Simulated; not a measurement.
# Bi4FeS7, PBE: a self-consistent calculation at fixed positions

Program: an electronic-structure code (development build), plane waves with its own PAW datasets. The cell is strained, with displaced atoms. It was generated, and needn't be a real material.

## Input

Lengths are in Å, energies in eV and positions fractional. Keys for the starting density, mixing and convergence are left out.

```yaml
crystal:
  lattice:
    - [0.02539, 3.979431, -0.038512]
    - [6.301639, -1.948885, 0.370587]
    - [2.274728, 0.129926, -11.307598]
  atoms:
    - { symbol: Bi, position: [0.042132, 0.236949, 0.098972] }
    - { symbol: Bi, position: [0.912645, 0.758474, 0.927708] }
    - { symbol: Bi, position: [0.312717, 0.652884, 0.346951] }
    - { symbol: Bi, position: [0.655789, 0.384382, 0.665224] }
    - { symbol: Fe, position: [0.008822, 0.978142, 0.508079] }
    - { symbol: S, position: [0.98684, 0.940635, 0.328441] }
    - { symbol: S, position: [0.016297, 0.073556, 0.701514] }
    - { symbol: S, position: [0.183705, 0.494476, 0.875442] }
    - { symbol: S, position: [0.748496, 0.50024, 0.150464] }
    - { symbol: S, position: [0.379087, 0.734883, 0.546238] }
    - { symbol: S, position: [0.599113, 0.311307, 0.443854] }
    - { symbol: S, position: [0.554722, 0.046988, 0.004495] }
kpoints:
  mp_grid: { grid: [5, 3, 2], shift: [0.5, 0.0, 0.5] }
magnetization:
  spin_polarized: false
scf:
  occupations: { method: fermi_dirac }
  lower_state_search: "off"
hamiltonian:
  pseudopotentials: { kind: paw }
  xc: pbe
basis:
  ecutwfc: 420
```

## Result

- Free energy: -60382.0847 eV per cell, -5031.8404 eV per atom (its zero depends on the PAW datasets)
- Energy extrapolated to zero smearing: -60381.9942 eV per cell
- Valence electrons: 118
- k-points at the start of the run: 15
- Spin: not polarised

Electrons near each atom are the smooth valence density's integral over a sphere (radii in Å: Bi 1.40, Fe 1.40, S 1.32). The spheres may overlap, only waves up to 11 Å⁻¹ are summed, and the values aren't ionic charges.

| Atom | Electrons |
|---|---|
| Bi 1 | 12.84 |
| Bi 2 | 12.69 |
| Bi 3 | 12.76 |
| Bi 4 | 12.60 |
| Fe 5 | 15.62 |
| S 6 | 5.45 |
| S 7 | 5.23 |
| S 8 | 5.33 |
| S 9 | 5.32 |
| S 10 | 5.34 |
| S 11 | 5.18 |
| S 12 | 5.42 |

Long-wave Fourier components of the smooth valence density, as its integral over the cell times exp(-iG·r), in electrons:

| h k l | d, Å | Re | Im |
|---|---|---|---|
| 0 0 1 | 11.415 | -8.70 | -1.37 |
| 0 1 0 | 6.259 | 1.21 | 2.23 |
| 0 1 1 | 5.851 | -3.73 | -5.25 |
| 0 0 2 | 5.707 | 20.0 | -0.89 |
| 0 1 -1 | 5.186 | -10.4 | -3.92 |
| 0 1 2 | 4.552 | -12.0 | 4.77 |
| 0 1 -2 | 3.947 | 45.7 | 5.65 |
| 0 0 3 | 3.805 | 5.50 | -1.19 |
| 1 0 0 | 3.802 | 20.8 | 1.97 |
| 1 -1 0 | 3.782 | 13.6 | -3.25 |
| 1 0 1 | 3.677 | -3.53 | 4.41 |
| 1 -1 -1 | 3.615 | -19.5 | 0.82 |
| 1 -1 1 | 3.565 | 8.21 | 6.93 |
| 1 0 -1 | 3.541 | 16.5 | 6.34 |

This state isn't known to be the ground state.
